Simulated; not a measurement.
# Mn2P2Li2, PBE: a self-consistent calculation at fixed positions

Program: an electronic-structure code (development build), plane waves with its own PAW datasets. The cell is strained, with displaced atoms. It was generated, and needn't be a real material.

## Input

Lengths are in Å, energies in eV and positions fractional. Keys for the starting density, mixing and convergence are left out.

```yaml
crystal:
  lattice:
    - [4.083009, 0.015948, 0.014301]
    - [0.015948, 4.19055, -0.031976]
    - [0.020613, -0.046088, 5.970181]
  atoms:
    - { symbol: Mn, position: [0.005098, 0.029794, 0.977829] }
    - { symbol: Mn, position: [0.468552, 0.608907, 0.00095] }
    - { symbol: P, position: [0.993753, 0.491433, 0.779464] }
    - { symbol: P, position: [0.504907, 0.989504, 0.187581] }
    - { symbol: Li, position: [0.961826, 0.907991, 0.46478] }
    - { symbol: Li, position: [0.583179, 0.555986, 0.479182] }
kpoints:
  mp_grid: { grid: [5, 4, 3], shift: [0.0, 0.5, 0.5] }
magnetization:
  spin_polarized: false
scf:
  occupations: { method: fermi_dirac }
  lower_state_search: "off"
hamiltonian:
  pseudopotentials: { kind: paw }
  xc: pbe
basis:
  ecutwfc: 420
```

## Result

- Free energy: -9718.6638 eV per cell, -1619.7773 eV per atom (its zero depends on the PAW datasets)
- Energy extrapolated to zero smearing: -9718.5287 eV per cell
- Valence electrons: 46
- k-points at the start of the run: 30
- Spin: not polarised

Electrons near each atom are the smooth valence density's integral over a sphere (radii in Å: Mn 1.40, P 1.39, Li 1.40). The spheres may overlap, only waves up to 11 Å⁻¹ are summed, and the values aren't ionic charges.

| Atom | Electrons |
|---|---|
| Mn 1 | 14.59 |
| Mn 2 | 14.87 |
| P 3 | 4.64 |
| P 4 | 5.16 |
| Li 5 | 2.68 |
| Li 6 | 2.71 |

Long-wave Fourier components of the smooth valence density, as its integral over the cell times exp(-iG·r), in electrons:

| h k l | d, Å | Re | Im |
|---|---|---|---|
| 0 0 1 | 5.970 | 24.2 | 1.15 |
| 0 1 0 | 4.190 | 2.34 | 7.51 |
| 1 0 0 | 4.083 | 0.44 | -0.98 |
| 0 1 -1 | 3.455 | 2.02 | 6.37 |
| 0 1 1 | 3.405 | 3.88 | 0.52 |
| 1 0 1 | 3.381 | -0.31 | 1.76 |
| 1 0 -1 | 3.359 | -0.78 | -9.58 |
| 0 0 2 | 2.985 | 20.7 | 3.31 |
| 1 1 0 | 2.936 | 18.0 | -7.42 |
| 1 -1 0 | 2.913 | 16.6 | 8.84 |
| 1 1 -1 | 2.640 | 14.3 | -7.29 |
| 1 -1 1 | 2.634 | 11.3 | 10.4 |
| 1 1 1 | 2.628 | 15.1 | -5.77 |
| 1 -1 -1 | 2.602 | 11.4 | 9.10 |

This state isn't known to be the ground state.
